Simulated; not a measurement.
# Pd2Mg2, r2SCAN: a self-consistent calculation at fixed positions

Program: an electronic-structure code (development build), plane waves with its own PAW datasets. The cell is a slab in vacuum. It was generated, and needn't be a real material.

## Input

Lengths are in Å, energies in eV and positions fractional. Keys for the starting density, mixing and convergence are left out.

```yaml
crystal:
  lattice:
    - [2.992813, 0.0, 0.0]
    - [0.01913, -2.995532, 0.0]
    - [0.0, 0.0, 17.008299]
  atoms:
    - { symbol: Pd, position: [0.529104, 0.442284, 0.131728] }
    - { symbol: Pd, position: [0.543288, 0.538369, 0.304946] }
    - { symbol: Mg, position: [0.990438, 0.068062, 0.04863] }
    - { symbol: Mg, position: [0.96259, 0.002678, 0.222353] }
kpoints:
  mp_grid: { grid: [6, 6, 1], shift: [0.0, 0.0, 0.0] }
magnetization:
  spin_polarized: false
scf:
  occupations: { method: fermi_dirac }
  lower_state_search: "off"
hamiltonian:
  pseudopotentials: { kind: paw }
  xc: r2scan
basis:
  ecutwfc: 500
```

## Result

- Free energy: -17824.3401 eV per cell, -4456.0850 eV per atom (its zero depends on the PAW datasets)
- Energy extrapolated to zero smearing: -17824.3109 eV per cell
- Valence electrons: 56
- k-points at the start of the run: 20
- Spin: not polarised

Electrons near each atom are the smooth valence density's integral over a sphere (radii in Å: Pd 1.40, Mg 1.40). The spheres may overlap, only waves up to 11 Å⁻¹ are summed, and the values aren't ionic charges.

| Atom | Electrons |
|---|---|
| Pd 1 | 17.64 |
| Pd 2 | 17.34 |
| Mg 3 | 9.38 |
| Mg 4 | 9.69 |

Long-wave Fourier components of the smooth valence density, as its integral over the cell times exp(-iG·r), in electrons:

| h k l | d, Å | Re | Im |
|---|---|---|---|
| 0 0 1 | 17.008 | 17.1 | -42.4 |
| 0 0 2 | 8.504 | -15.7 | -14.8 |
| 0 0 3 | 5.669 | 1.99 | -0.99 |
| 0 0 4 | 4.252 | -2.40 | -14.2 |
| 0 0 5 | 3.402 | -13.7 | 0.11 |
| 0 1 0 | 2.995 | -8.74 | -4.45 |
| 1 0 0 | 2.993 | -8.79 | 7.39 |
| 0 1 1 | 2.950 | 2.25 | 3.04 |
| 0 1 -1 | 2.950 | 5.15 | -16.1 |
| 1 0 1 | 2.947 | 10.1 | 11.0 |
| 1 0 -1 | 2.947 | -2.41 | -8.79 |
| 0 0 6 | 2.835 | 2.58 | 7.94 |
| 0 1 2 | 2.825 | 0.43 | -6.43 |
| 0 1 -2 | 2.825 | 15.1 | -1.49 |

This state isn't known to be the ground state.
